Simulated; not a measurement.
# IrBaO3, PBE0: a self-consistent calculation at fixed positions

Program: an electronic-structure code (development build), plane waves with its own PAW datasets. The cell is strained, with displaced atoms. It was generated, and needn't be a real material.

## Input

Lengths are in Å, energies in eV and positions fractional. Keys for the starting density, mixing and convergence are left out.

```yaml
crystal:
  lattice:
    - [4.046453, -0.018022, -0.090002]
    - [-0.018022, 4.136588, -0.088378]
    - [-0.090002, -0.088378, 4.005903]
  atoms:
    - { symbol: Ir, position: [0.004047, 0.012742, 0.973282], spin: 1.0 }
    - { symbol: Ba, position: [0.51962, 0.494223, 0.526823] }
    - { symbol: O, position: [0.480283, 0.991179, 0.991323] }
    - { symbol: O, position: [0.997071, 0.491735, 0.990799] }
    - { symbol: O, position: [0.998272, 0.000703, 0.500582] }
kpoints:
  mp_grid: { grid: [5, 4, 5], shift: [0, 0, 0] }
magnetization:
  spin_polarized: true
scf:
  occupations: { method: fermi_dirac }
hamiltonian:
  pseudopotentials: { kind: paw }
  xc: pbe0
basis:
  ecutwfc: 420
```

## Result

- Free energy: -19588.9548 eV per cell, -3917.7910 eV per atom (its zero depends on the PAW datasets)
- Energy extrapolated to zero smearing: -19588.9513 eV per cell
- Valence electrons: 45
- k-points at the start of the run: 51
- Spin: collinear
- Total spin moment of the cell: about 1.0 μB

Electrons near each atom are the smooth valence density's integral over a sphere (radii in Å: Ir 1.40, Ba 1.40, O 0.95). The spheres may overlap, only waves up to 11 Å⁻¹ are summed, and the values aren't ionic charges. The spin moments are the program's own, from other spheres that don't overlap.

| Atom | Electrons | Spin moment, μB |
|---|---|---|
| Ir 1 | 16.33 | 0.43 |
| Ba 2 | 7.40 | 0.00 |
| O 3 | 5.75 | 0.11 |
| O 4 | 5.73 | 0.04 |
| O 5 | 5.76 | 0.20 |

Long-wave Fourier components of the smooth valence density, as its integral over the cell times exp(-iG·r), in electrons:

| h k l | d, Å | Re | Im |
|---|---|---|---|
| 0 1 0 | 4.133 | 12.0 | -1.19 |
| 1 0 0 | 4.043 | 12.1 | -0.14 |
| 0 0 1 | 4.000 | 12.0 | 3.51 |
| 0 1 -1 | 2.939 | 8.00 | -1.66 |
| 1 0 -1 | 2.910 | 8.10 | -2.24 |
| 1 -1 0 | 2.905 | 8.15 | -0.07 |
| 1 1 0 | 2.876 | 8.06 | -2.34 |
| 0 1 1 | 2.814 | 7.74 | 0.45 |
| 1 0 1 | 2.782 | 7.51 | -0.01 |
| 1 1 -1 | 2.407 | -5.99 | -2.85 |
| 1 -1 -1 | 2.353 | -5.58 | -0.66 |
| 1 -1 1 | 2.349 | -5.59 | 1.69 |
| 1 1 1 | 2.269 | -5.11 | -0.45 |
| 0 2 0 | 2.067 | 16.4 | -0.22 |

This state isn't known to be the ground state.
